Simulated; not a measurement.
# Cl4Os, a composed functional: a self-consistent calculation at fixed positions

Program: an electronic-structure code (development build), plane waves with its own PAW datasets. The cell is strained, with displaced atoms. It was generated, and needn't be a real material.

## Input

Lengths are in Å, energies in eV and positions fractional. Keys for the starting density, mixing and convergence are left out.

```yaml
crystal:
  lattice:
    - [4.035439, 4.241227, -0.061628]
    - [4.135176, -4.336209, 0.085764]
    - [-0.010836, 0.063021, -3.535876]
  atoms:
    - { symbol: Cl, position: [0.184152, 0.805244, 0.528395] }
    - { symbol: Cl, position: [0.852597, 0.208828, 0.497782] }
    - { symbol: Os, position: [0.993256, 0.99786, 0.019387], spin: 2.0 }
    - { symbol: Cl, position: [0.284423, 0.26266, 0.897971] }
    - { symbol: Cl, position: [0.701124, 0.674001, 0.06338] }
kpoints:
  mp_grid: { grid: [3, 3, 5], shift: [0, 0, 0] }
magnetization:
  spin_polarized: true
scf:
  occupations: { method: fermi_dirac }
hamiltonian:
  pseudopotentials: { kind: paw }
  xc:
    exchange: pbe
    correlation: pbe
    exx: { coeff: 0.326, omega: 0.25 }
basis:
  ecutwfc: 420
```

## Result

- Free energy: -15708.9754 eV per cell, -3141.7951 eV per atom (its zero depends on the PAW datasets)
- Energy extrapolated to zero smearing: -15708.9754 eV per cell
- Valence electrons: 44
- k-points at the start of the run: 23
- Spin: collinear
- Total spin moment of the cell: about 2.0 μB

Electrons near each atom are the smooth valence density's integral over a sphere (radii in Å: Cl 1.28, Os 1.40). The spheres may overlap, only waves up to 11 Å⁻¹ are summed, and the values aren't ionic charges. The spin moments are the program's own, from other spheres that don't overlap.

| Atom | Electrons | Spin moment, μB |
|---|---|---|
| Cl 1 | 6.27 | 0.01 |
| Cl 2 | 6.34 | 0.04 |
| Os 3 | 14.65 | 1.20 |
| Cl 4 | 6.23 | 0.12 |
| Cl 5 | 6.14 | 0.11 |

Long-wave Fourier components of the smooth valence density, as its integral over the cell times exp(-iG·r), in electrons:

| h k l | d, Å | Re | Im |
|---|---|---|---|
| 0 1 0 | 5.983 | 13.7 | -0.54 |
| 1 0 0 | 5.846 | 16.1 | -0.23 |
| 1 -1 0 | 4.286 | 14.9 | -0.74 |
| 1 1 0 | 4.084 | 12.2 | -2.90 |
| 0 0 1 | 3.534 | 9.05 | 0.30 |
| 0 1 -1 | 3.081 | 2.47 | 0.74 |
| 1 0 1 | 3.052 | 7.91 | 0.18 |
| 0 1 1 | 3.006 | 7.70 | -0.09 |
| 1 0 -1 | 2.998 | -0.12 | 1.92 |
| 0 2 0 | 2.991 | -2.13 | -1.67 |
| 2 0 0 | 2.923 | -0.21 | 0.86 |
| 1 -1 1 | 2.775 | 17.9 | -1.61 |
| 1 -2 0 | 2.717 | 0.99 | 0.86 |
| 1 -1 -1 | 2.681 | 16.0 | -0.13 |

This state isn't known to be the ground state.
